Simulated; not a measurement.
# NiBaTb2O5, PBE +U: a self-consistent calculation at fixed positions

Program: an electronic-structure code (development build), plane waves with its own PAW datasets. The cell is strained, with displaced atoms. It was generated, and needn't be a real material.

## Input

Lengths are in Å, energies in eV and positions fractional. Keys for the starting density, mixing and convergence are left out.

```yaml
crystal:
  lattice:
    - [0.008306, 5.918342, -0.016496]
    - [3.965616, 0.005418, -0.00247]
    - [1.990685, 2.978101, -5.887231]
  atoms:
    - { symbol: Ni, position: [0.480843, 0.491565, 0.008767], spin: 2.0 }
    - { symbol: Ba, position: [0.987587, 0.996514, 0.006371] }
    - { symbol: Tb, position: [0.685784, 0.192989, 0.613145], spin: 6.0 }
    - { symbol: Tb, position: [0.306781, 0.790636, 0.398639], spin: 6.0 }
    - { symbol: O, position: [0.096453, 0.326233, 0.334964] }
    - { symbol: O, position: [0.567457, 0.320102, 0.348658] }
    - { symbol: O, position: [0.91961, 0.677363, 0.644762] }
    - { symbol: O, position: [0.452143, 0.684073, 0.654011] }
    - { symbol: O, position: [0.494864, 0.023009, 0.001347] }
  symmetry: { detect: false, time_reversal: true }
kpoints:
  mp_grid: { grid: [4, 5, 3], shift: [0.5, 0.5, 0.5] }
magnetization:
  spin_polarized: true
scf:
  occupations: { method: fermi_dirac }
  lower_state_search: "off"
hamiltonian:
  pseudopotentials: { kind: paw }
  xc: pbe
  hubbard:
    projectors: all-electron-ortho-atomic
    sites:
      - { species: Ni, l: d, u_eff: 5.67 }
      - { species: Tb, l: f, u_eff: 3.86 }
basis:
  ecutwfc: 420
```

## Result

- Free energy: -34521.5540 eV per cell, -3835.7282 eV per atom (its zero depends on the PAW datasets)
- Energy extrapolated to zero smearing: -34521.5538 eV per cell
- Valence electrons: 96
- k-points at the start of the run: 30
- Spin: collinear
- Total spin moment of the cell: about 14.0 μB

Electrons near each atom are the smooth valence density's integral over a sphere (radii in Å: Ni 1.38, Ba 1.40, Tb 1.40, O 0.95). The spheres may overlap, only waves up to 11 Å⁻¹ are summed, and the values aren't ionic charges. The spin moments are the program's own, from other spheres that don't overlap.

| Atom | Electrons | Spin moment, μB |
|---|---|---|
| Ni 1 | 17.37 | 1.57 |
| Ba 2 | 7.31 | 0.00 |
| Tb 3 | 16.92 | 5.85 |
| Tb 4 | 16.92 | 5.84 |
| O 5 | 5.61 | 0.07 |
| O 6 | 5.65 | 0.05 |
| O 7 | 5.64 | 0.05 |
| O 8 | 5.65 | 0.06 |
| O 9 | 5.75 | 0.03 |

Long-wave Fourier components of the smooth valence density, as its integral over the cell times exp(-iG·r), in electrons:

| h k l | d, Å | Re | Im |
|---|---|---|---|
| 0 0 1 | 5.878 | -9.05 | -0.68 |
| 1 0 1 | 5.298 | -25.1 | -1.60 |
| 1 0 0 | 5.274 | -27.4 | -1.69 |
| 0 1 1 | 3.759 | -5.44 | -0.86 |
| 0 1 0 | 3.756 | -5.66 | -0.87 |
| 1 1 1 | 3.299 | -9.56 | 1.41 |
| 1 -1 0 | 3.290 | -10.0 | 0.95 |
| 1 0 2 | 3.276 | 7.03 | -1.14 |
| 1 0 -1 | 3.259 | 8.69 | -0.97 |
| 2 0 1 | 2.959 | 25.9 | 4.80 |
| 0 0 2 | 2.939 | 19.5 | -2.54 |
| 1 1 2 | 2.882 | 28.7 | 2.69 |
| 1 -1 1 | 2.873 | 29.6 | -1.13 |
| 1 1 0 | 2.872 | 27.7 | 4.37 |

This state isn't known to be the ground state. An open f shell has many self-consistent states, and a run often ends in a higher one.
